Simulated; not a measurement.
# Ce2, a composed functional: a self-consistent calculation at fixed positions

Program: an electronic-structure code (development build), plane waves with its own PAW datasets. The cell is strained, with displaced atoms. It was generated, and needn't be a real material.

## Input

Lengths are in Å, energies in eV and positions fractional. Keys for the starting density, mixing and convergence are left out.

```yaml
crystal:
  lattice:
    - [1.55695779, 3.03892892, -0.02985429]
    - [1.56870625, -3.04498015, -0.00925687]
    - [0.06631453, 0.01798803, -5.36688352]
  atoms:
    - { symbol: Ce, position: [0.08771498, 0.89317505, 0.7435223] }
    - { symbol: Ce, position: [0.87865097, 0.09141784, 0.21775937] }
kpoints:
  mp_grid: { grid: [6, 6, 4], shift: [0.0, 0.5, 0.0] }
magnetization:
  spin_polarized: false
scf:
  occupations: { method: fermi_dirac, width: 0.0265 }
  lower_state_search: "off"
hamiltonian:
  pseudopotentials: { kind: paw }
  xc: { exchange: { pbe: 0.16, rpw86: 0.84 }, correlation: lyp }
basis:
  ecutwfc: 420
```

## Result

- Free energy: -13235.5002 eV per cell, -6617.7501 eV per atom (its zero depends on the PAW datasets)
- Energy extrapolated to zero smearing: -13235.4943 eV per cell
- Valence electrons: 24
- k-points at the start of the run: 72
- Spin: not polarised

Electrons near each atom are the smooth valence density's integral over a sphere (radii in Å: Ce 1.40). The spheres may overlap, only waves up to 11 Å⁻¹ are summed, and the values aren't ionic charges.

| Atom | Electrons |
|---|---|
| Ce 1 | 9.74 |
| Ce 2 | 9.74 |

Long-wave Fourier components of the smooth valence density, as its integral over the cell times exp(-iG·r), in electrons:

| h k l | d, Å | Re | Im |
|---|---|---|---|
| 0 0 1 | 5.365 | 1.43 | 0.17 |
| 1 -1 0 | 3.042 | 2.73 | 0.16 |
| 0 1 0 | 2.784 | 6.50 | 0.32 |
| 1 0 0 | 2.775 | 6.27 | 0.67 |
| 0 0 2 | 2.683 | -6.98 | -1.73 |
| 1 -1 1 | 2.654 | 6.87 | 1.24 |
| 1 -1 -1 | 2.639 | -6.49 | 0.42 |
| 0 1 1 | 2.491 | -3.07 | -0.53 |
| 1 0 1 | 2.491 | 4.06 | 0.94 |
| 0 1 -1 | 2.452 | 3.86 | -0.28 |
| 1 0 -1 | 2.440 | -3.13 | 0.05 |
| 1 -1 2 | 2.019 | -0.37 | -0.11 |
| 1 -1 -2 | 2.005 | -1.24 | 0.23 |
| 1 0 2 | 1.954 | -1.69 | -0.61 |

This state isn't known to be the ground state.
